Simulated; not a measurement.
# Ho2F8V2, r2SCAN: a self-consistent calculation at fixed positions

Program: an electronic-structure code (development build), plane waves with its own PAW datasets. The cell is a known structure type with other elements put in, at an estimated volume. It was generated, and needn't be a real material.

## Input

Lengths are in Å, energies in eV and positions fractional. Keys for the starting density, mixing and convergence are left out.

```yaml
crystal:
  lattice:
    - [-3.677552, 3.677552, 3.255623]
    - [3.677552, -3.677552, 3.255623]
    - [3.677552, 3.677552, -3.255623]
  atoms:
    - { symbol: Ho, position: [0.0, 0.0, 0.0] }
    - { symbol: Ho, position: [0.75, 0.25, 0.5] }
    - { symbol: F, position: [0.54, 0.35, 0.19] }
    - { symbol: F, position: [0.1, 0.41, 0.31] }
    - { symbol: F, position: [0.16, 0.35, 0.81] }
    - { symbol: F, position: [0.1, 0.79, 0.69] }
    - { symbol: F, position: [0.21, 0.9, 0.31] }
    - { symbol: F, position: [0.65, 0.46, 0.81] }
    - { symbol: F, position: [0.59, 0.9, 0.69] }
    - { symbol: F, position: [0.65, 0.84, 0.19] }
    - { symbol: V, position: [0.5, 0.5, 0.0] }
    - { symbol: V, position: [0.25, 0.75, 0.5] }
kpoints:
  mp_grid: { grid: [4, 4, 4], shift: [0.0, 0.0, 0.0] }
magnetization:
  spin_polarized: false
scf:
  occupations: { method: fermi_dirac, width: 0.0544 }
  lower_state_search: standard
hamiltonian:
  pseudopotentials: { kind: paw }
  xc: r2scan
basis:
  ecutwfc: 500
```

## Result

- Free energy: -34974.0389 eV per cell, -2914.5032 eV per atom (its zero depends on the PAW datasets)
- Energy extrapolated to zero smearing: -34973.8275 eV per cell
- Valence electrons: 124
- k-points at the start of the run: 36 (the crystal's symmetry wasn't imposed)
- Spin: not polarised

Electrons near each atom are the smooth valence density's integral over a sphere (radii in Å: Ho 1.40, F 0.96, V 1.40). The spheres may overlap, only waves up to 11 Å⁻¹ are summed, and the values aren't ionic charges.

| Atom | Electrons |
|---|---|
| Ho 1 | 19.00 |
| Ho 2 | 19.00 |
| F 3 | 6.85 |
| F 4 | 6.85 |
| F 5 | 6.85 |
| F 6 | 6.85 |
| F 7 | 6.85 |
| F 8 | 6.85 |
| F 9 | 6.85 |
| F 10 | 6.85 |
| V 11 | 15.14 |
| V 12 | 15.14 |

Long-wave Fourier components of the smooth valence density, as its integral over the cell times exp(-iG·r), in electrons:

| h k l | d, Å | Re | Im |
|---|---|---|---|
| 1 0 -1 | 4.875 | 2.89 | -2.89 |
| 0 1 0 | 4.875 | 2.90 | -2.89 |
| 0 1 -1 | 4.875 | 2.89 | 2.90 |
| 1 0 0 | 4.875 | 2.90 | 2.89 |
| 1 -1 -1 | 3.678 | 56.2 | 0.00 |
| 1 -1 1 | 3.678 | 56.2 | 0.00 |
| 0 1 1 | 2.936 | -2.12 | -2.11 |
| 0 1 -2 | 2.936 | -2.11 | 2.12 |
| 1 0 1 | 2.936 | -2.12 | 2.11 |
| 1 0 -2 | 2.936 | -2.11 | -2.12 |
| 1 -2 0 | 2.936 | -2.11 | 2.12 |
| 1 -2 1 | 2.936 | -2.11 | -2.12 |
| 2 -1 0 | 2.936 | -2.12 | 2.11 |
| 2 -1 -1 | 2.936 | -2.12 | -2.11 |

This state isn't known to be the ground state.
